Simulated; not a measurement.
# FCs2, a composed functional: a self-consistent calculation at fixed positions

Program: an electronic-structure code (development build), plane waves with its own PAW datasets. The system is an isolated atom, molecule or cluster in a periodic box.

## Input

Lengths are in Å, energies in eV and positions fractional. Keys for the starting density, mixing and convergence are left out.

```yaml
crystal:
  lattice:
    - [13.314213, 0.0, 0.0]
    - [0.0, 14.602019, 0.0]
    - [0.0, 0.0, 12.459928]
  atoms:
    - { symbol: F, position: [0.416734858, 0.440615926, 0.554692745] }
    - { symbol: Cs, position: [0.583265142, 0.379981466, 0.445307255] }
    - { symbol: Cs, position: [0.50258882, 0.620018534, 0.501105329] }
kpoints:
  mp_grid: { grid: [1, 1, 1], shift: [0, 0, 0] }
magnetization:
  spin_polarized: false
scf:
  occupations: { method: gaussian, width: 0.016 }
hamiltonian:
  pseudopotentials: { kind: paw }
  xc: { preset: r2scan0, exx: 0.377 }
total_charge: 1
basis:
  ecutwfc: 500
```

## Result

- Free energy: -12180.6652 eV per cell, -4060.2217 eV per atom (its zero depends on the PAW datasets)
- Valence electrons: 24
- k-points at the start of the run: 1
- Spin: not polarised

Electrons near each atom are the smooth valence density's integral over a sphere (radii in Å: F 0.96, Cs 1.40). The spheres may overlap, only waves up to 11 Å⁻¹ are summed, and the values aren't ionic charges.

| Atom | Electrons |
|---|---|
| F 1 | 6.71 |
| Cs 2 | 6.67 |
| Cs 3 | 6.66 |

Long-wave Fourier components of the smooth valence density, as its integral over the cell times exp(-iG·r), in electrons:

| h k l | d, Å | Re | Im |
|---|---|---|---|
| 0 1 0 | 14.602 | -18.5 | -2.79 |
| 1 0 0 | 13.314 | -21.0 | 0.24 |
| 0 0 1 | 12.460 | -22.1 | -0.01 |
| 1 1 0 | 9.838 | 17.3 | 2.34 |
| 1 -1 0 | 9.838 | 15.1 | -1.02 |
| 0 1 1 | 9.478 | 16.2 | 1.73 |
| 0 1 -1 | 9.478 | 17.8 | 2.82 |
| 1 0 1 | 9.098 | 21.9 | -0.17 |
| 1 0 -1 | 9.098 | 16.9 | -0.02 |
| 1 1 1 | 7.721 | -17.2 | -2.73 |
| 1 1 -1 | 7.721 | -14.4 | -1.23 |
| 1 -1 1 | 7.721 | -16.7 | 2.39 |
| 1 -1 -1 | 7.721 | -11.3 | -1.20 |
| 0 2 0 | 7.301 | 6.32 | 5.01 |

This state isn't known to be the ground state.
